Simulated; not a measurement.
# Ti4O12Th2, PBE +U: a self-consistent calculation at fixed positions

Program: an electronic-structure code (development build), plane waves with its own PAW datasets. The cell matches entry 2310475 of the Crystallography Open Database, at 1.026 times its volume per atom.

## Input

Lengths are in Å, energies in eV and positions fractional. Keys for the starting density, mixing and convergence are left out.

```yaml
crystal:
  lattice:
    - [9.90608874, 3.85673828, 0.0]
    - [4.95304437, -1.92836914, 0.0]
    - [3.42297625, 0.0, -6.2160959]
  atoms:
    - { symbol: Ti, position: [0.411, 0.822, 0.6055] }
    - { symbol: Ti, position: [0.911, 0.822, 0.6055] }
    - { symbol: Ti, position: [0.089, 0.178, 0.3945] }
    - { symbol: Ti, position: [0.589, 0.178, 0.3945] }
    - { symbol: O, position: [0.149, 0.298, 0.589] }
    - { symbol: O, position: [0.649, 0.298, 0.589] }
    - { symbol: O, position: [0.351, 0.702, 0.411] }
    - { symbol: O, position: [0.851, 0.702, 0.411] }
    - { symbol: Th, position: [0.0, 0.0, 0.0] }
    - { symbol: Th, position: [0.5, 0.0, 0.0] }
    - { symbol: O, position: [0.487, 0.974, 0.686] }
    - { symbol: O, position: [0.987, 0.974, 0.686] }
    - { symbol: O, position: [0.013, 0.026, 0.314] }
    - { symbol: O, position: [0.513, 0.026, 0.314] }
    - { symbol: O, position: [0.33, 0.66, 0.883] }
    - { symbol: O, position: [0.83, 0.66, 0.883] }
    - { symbol: O, position: [0.17, 0.34, 0.117] }
    - { symbol: O, position: [0.67, 0.34, 0.117] }
kpoints:
  mp_grid: { grid: [3, 5, 3], shift: [0.0, 0.5, 0.0] }
magnetization:
  spin_polarized: false
scf:
  occupations: { method: fermi_dirac }
hamiltonian:
  pseudopotentials: { kind: paw }
  xc: pbe
  hubbard:
    projectors: all-electron-ortho-atomic
    sites: [{ species: Ti, l: d, u_eff: 5.82 }]
basis:
  ecutwfc: 420
```

## Result

- Free energy: -43285.5284 eV per cell, -2404.7516 eV per atom (its zero depends on the PAW datasets)
- Energy extrapolated to zero smearing: -43285.5284 eV per cell
- Valence electrons: 144
- k-points at the start of the run: 23
- Spin: not polarised

Electrons near each atom are the smooth valence density's integral over a sphere (radii in Å: Ti 1.40, O 0.95, Th 1.40). The spheres may overlap, only waves up to 11 Å⁻¹ are summed, and the values aren't ionic charges.

| Atom | Electrons |
|---|---|
| Ti 1 | 11.90 |
| Ti 2 | 11.90 |
| Ti 3 | 11.90 |
| Ti 4 | 11.90 |
| O 5 | 5.77 |
| O 6 | 5.77 |
| O 7 | 5.77 |
| O 8 | 5.77 |
| Th 9 | 8.57 |
| Th 10 | 8.57 |
| O 11 | 5.78 |
| O 12 | 5.78 |
| O 13 | 5.78 |
| O 14 | 5.78 |
| O 15 | 5.78 |
| O 16 | 5.78 |
| O 17 | 5.78 |
| O 18 | 5.78 |

Eigenvalues of the Hubbard occupation matrices (for one spin):

- Ti 1 3d: 0.14 0.14 0.15 0.29 0.31
- Ti 2 3d: 0.14 0.14 0.15 0.29 0.31
- Ti 3 3d: 0.14 0.14 0.15 0.29 0.31
- Ti 4 3d: 0.14 0.14 0.15 0.29 0.31

Long-wave Fourier components of the smooth valence density, as its integral over the cell times exp(-iG·r), in electrons:

| h k l | d, Å | Re | Im |
|---|---|---|---|
| 0 0 1 | 6.216 | -25.9 | 0.00 |
| 2 1 1 | 4.809 | 15.1 | 0.00 |
| 2 1 0 | 4.339 | -15.0 | 0.00 |
| 0 1 0 | 3.524 | 26.9 | 0.00 |
| 2 0 0 | 3.524 | 26.9 | 0.00 |
| 2 1 2 | 3.428 | 40.2 | 0.00 |
| 0 1 1 | 3.361 | -32.4 | 0.00 |
| 2 0 1 | 3.361 | -32.4 | 0.00 |
| 0 0 2 | 3.108 | 12.3 | 0.00 |
| 2 1 -1 | 2.952 | 34.6 | 0.00 |
| 0 1 -1 | 2.837 | 6.96 | 0.00 |
| 2 0 -1 | 2.837 | 6.96 | 0.00 |
| 0 1 2 | 2.597 | -9.92 | 0.00 |
| 2 0 2 | 2.597 | -9.92 | 0.00 |

This state isn't known to be the ground state.
